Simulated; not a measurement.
# Sr2MnO4, r2SCAN0: a self-consistent calculation at fixed positions

Program: an electronic-structure code (development build), plane waves with its own PAW datasets. The cell is strained, with displaced atoms. It was generated, and needn't be a real material.

## Input

Lengths are in Å, energies in eV and positions fractional. Keys for the starting density, mixing and convergence are left out.

```yaml
crystal:
  lattice:
    - [-0.059352, 3.990661, -0.132644]
    - [3.67482, -0.059352, 0.034691]
    - [1.750499, 2.184498, -6.417456]
  atoms:
    - { symbol: Sr, position: [0.366669, 0.402565, 0.265352] }
    - { symbol: Sr, position: [0.614802, 0.643981, 0.739799] }
    - { symbol: Mn, position: [0.970335, 0.069507, 0.968223] }
    - { symbol: O, position: [0.462522, 0.090654, 0.960071] }
    - { symbol: O, position: [0.998724, 0.475828, 0.004373] }
    - { symbol: O, position: [0.151338, 0.179029, 0.66062] }
    - { symbol: O, position: [0.821628, 0.813801, 0.330136] }
kpoints:
  mp_grid: { grid: [3, 3, 2], shift: [0, 0, 0] }
magnetization:
  spin_polarized: false
scf:
  occupations: { method: fermi_dirac }
hamiltonian:
  pseudopotentials: { kind: paw }
  xc: r2scan0
basis:
  ecutwfc: 500
```

## Result

The hybrid ran on the mesh above. Its free energy and density were then corrected to a 5×5×3 mesh, by adding the change that an r2SCAN run showed between the two meshes.

- Free energy: -13287.2287 eV per cell, -1898.1755 eV per atom (its zero depends on the PAW datasets)
- Valence electrons: 59
- k-points at the start of the run: 10
- Spin: not polarised

Electrons near each atom are the smooth valence density's integral over a sphere (radii in Å: Sr 1.40, Mn 1.40, O 0.95). The spheres may overlap, only waves up to 11 Å⁻¹ are summed, and the values aren't ionic charges.

| Atom | Electrons |
|---|---|
| Sr 1 | 8.08 |
| Sr 2 | 8.25 |
| Mn 3 | 16.02 |
| O 4 | 5.83 |
| O 5 | 5.91 |
| O 6 | 5.64 |
| O 7 | 5.59 |

Long-wave Fourier components of the smooth valence density, as the integral over the cell of the density times exp(-iG·r), in electrons:

| h k l | d, Å | Re | Im |
|---|---|---|---|
| 0 0 1 | 6.357 | 17.2 | 3.74 |
| 1 0 1 | 3.875 | 8.44 | 1.96 |
| 1 0 0 | 3.730 | 8.07 | 1.02 |
| 0 1 0 | 3.545 | 5.65 | -6.90 |
| 0 1 1 | 3.513 | 9.66 | -3.44 |
| 0 0 2 | 3.179 | 3.94 | 6.20 |
| 1 0 2 | 3.005 | 8.05 | 1.22 |
| 1 0 -1 | 2.810 | 7.39 | 0.09 |
| 0 1 -1 | 2.799 | 4.23 | -10.6 |
| 0 1 2 | 2.753 | 8.06 | -3.05 |
| 1 -1 0 | 2.741 | 17.3 | 5.38 |
| 1 1 1 | 2.660 | 17.3 | -0.42 |
| 1 -1 1 | 2.573 | -5.02 | 3.37 |
| 1 1 2 | 2.483 | -3.55 | -0.16 |

This state isn't known to be the ground state. Spin polarisation was switched off, and a magnetic state may lie much lower.
